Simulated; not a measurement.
# Sr2NBr, r2SCAN: a self-consistent calculation at fixed positions

Program: an electronic-structure code (development build), plane waves with its own PAW datasets. The cell is strained, with displaced atoms. It was generated, and needn't be a real material.

## Input

Lengths are in Å, energies in eV and positions fractional. Keys for the starting density, mixing and convergence are left out.

```yaml
crystal:
  lattice:
    - [3.989127, -0.04296, 0.008215]
    - [-2.031768, 3.426658, -0.03103]
    - [0.04001, -2.327661, 7.370399]
  atoms:
    - { symbol: Sr, position: [0.238221, 0.450492, 0.678218] }
    - { symbol: Sr, position: [0.745946, 0.568896, 0.329448] }
    - { symbol: "N", position: [0.524845, 0.969013, 0.489634] }
    - { symbol: Br, position: [0.980667, 0.007562, 0.024219] }
kpoints:
  mp_grid: { grid: [5, 6, 3], shift: [0.5, 0.5, 0.5] }
magnetization:
  spin_polarized: false
scf:
  occupations: { method: fermi_dirac, width: 0.1334 }
  lower_state_search: "off"
hamiltonian:
  pseudopotentials: { kind: paw }
  xc: r2scan
basis:
  ecutwfc: 500
```

## Result

- Free energy: -10293.6193 eV per cell, -2573.4048 eV per atom (its zero depends on the PAW datasets)
- Energy extrapolated to zero smearing: -10293.6192 eV per cell
- Valence electrons: 32
- k-points at the start of the run: 45
- Spin: not polarised

Electrons near each atom are the smooth valence density's integral over a sphere (radii in Å: Sr 1.40, N 1.02, Br 1.40). The spheres may overlap, only waves up to 11 Å⁻¹ are summed, and the values aren't ionic charges.

| Atom | Electrons |
|---|---|
| Sr 1 | 8.08 |
| Sr 2 | 8.19 |
| N 3 | 4.74 |
| Br 4 | 6.15 |

Long-wave Fourier components of the smooth valence density, as the integral over the cell of the density times exp(-iG·r), in electrons:

| h k l | d, Å | Re | Im |
|---|---|---|---|
| 0 0 1 | 7.352 | -6.68 | -1.11 |
| 0 0 2 | 3.676 | 1.34 | -0.34 |
| 1 -1 0 | 3.426 | 3.35 | 2.39 |
| 0 1 -1 | 3.372 | 0.61 | -0.23 |
| 1 0 0 | 3.367 | -0.22 | 1.11 |
| 1 -1 1 | 3.325 | -3.08 | -1.93 |
| 1 0 -1 | 3.261 | -2.20 | -0.61 |
| 0 1 0 | 3.239 | -2.39 | 1.16 |
| 1 -1 -1 | 2.925 | 12.0 | 0.23 |
| 0 1 -2 | 2.917 | 13.8 | 0.88 |
| 1 0 1 | 2.894 | 14.1 | -0.25 |
| 1 -1 2 | 2.745 | 3.92 | 0.69 |
| 1 0 -2 | 2.704 | 5.56 | 2.45 |
| 0 1 1 | 2.675 | 5.18 | -1.73 |

This state isn't known to be the ground state.
